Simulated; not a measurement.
# La2Si4Al, a composed functional: a self-consistent calculation at fixed positions

Program: an electronic-structure code (development build), plane waves with its own PAW datasets. The cell is a crystal's, with a point defect. It was generated, and needn't be a real material.

## Input

Lengths are in Å, energies in eV and positions fractional. Keys for the starting density, mixing and convergence are left out.

```yaml
crystal:
  lattice:
    - [1.998072, 3.616913, 0.001475]
    - [-2.150646, 3.705002, -0.034647]
    - [0.098458, -0.052203, 11.459664]
  atoms:
    - { symbol: La, position: [0.012585, 0.968961, 0.179568] }
    - { symbol: La, position: [0.012548, 0.035813, 0.795543] }
    - { symbol: Si, position: [0.288532, 0.360318, 0.995154] }
    - { symbol: Si, position: [0.714482, 0.626103, 0.003767] }
    - { symbol: Si, position: [0.290356, 0.334701, 0.349185] }
    - { symbol: Si, position: [0.738781, 0.632079, 0.586988] }
    - { symbol: Al, position: [0.670422, 0.609828, 0.40431] }
kpoints:
  mp_grid: { grid: [5, 5, 2], shift: [0.5, 0.0, 0.0] }
magnetization:
  spin_polarized: false
scf:
  occupations: { method: fermi_dirac }
  lower_state_search: "off"
hamiltonian:
  pseudopotentials: { kind: paw }
  xc: { exchange: r2scan, correlation: pbe }
basis:
  ecutwfc: 500
```

## Result

- Free energy: -15625.3159 eV per cell, -2232.1880 eV per atom (its zero depends on the PAW datasets)
- Energy extrapolated to zero smearing: -15625.2541 eV per cell
- Valence electrons: 41
- k-points at the start of the run: 26
- Spin: not polarised

Electrons near each atom are the smooth valence density's integral over a sphere (radii in Å: La 1.40, Si 1.40, Al 1.40). The spheres may overlap, only waves up to 11 Å⁻¹ are summed, and the values aren't ionic charges.

| Atom | Electrons |
|---|---|
| La 1 | 8.24 |
| La 2 | 8.11 |
| Si 3 | 3.64 |
| Si 4 | 3.65 |
| Si 5 | 3.42 |
| Si 6 | 3.11 |
| Al 7 | 2.50 |

Long-wave Fourier components of the smooth valence density, as its integral over the cell times exp(-iG·r), in electrons:

| h k l | d, Å | Re | Im |
|---|---|---|---|
| 0 0 1 | 11.458 | 7.01 | -2.04 |
| 0 0 2 | 5.729 | -4.84 | 0.11 |
| 0 0 3 | 3.819 | -3.92 | -1.91 |
| 0 1 0 | 3.674 | 5.17 | 0.06 |
| 1 1 0 | 3.658 | 5.67 | -1.97 |
| 1 0 0 | 3.544 | 8.49 | 0.00 |
| 0 1 -1 | 3.518 | 2.62 | -1.32 |
| 1 1 -1 | 3.494 | 0.39 | 0.24 |
| 0 1 1 | 3.479 | 3.82 | 0.08 |
| 1 1 1 | 3.477 | 6.21 | 1.27 |
| 1 0 1 | 3.396 | 1.90 | -0.60 |
| 1 0 -1 | 3.376 | 4.90 | -1.91 |
| 0 1 -2 | 3.120 | -10.7 | 2.45 |
| 1 1 -2 | 3.095 | -7.35 | 1.09 |

This state isn't known to be the ground state.
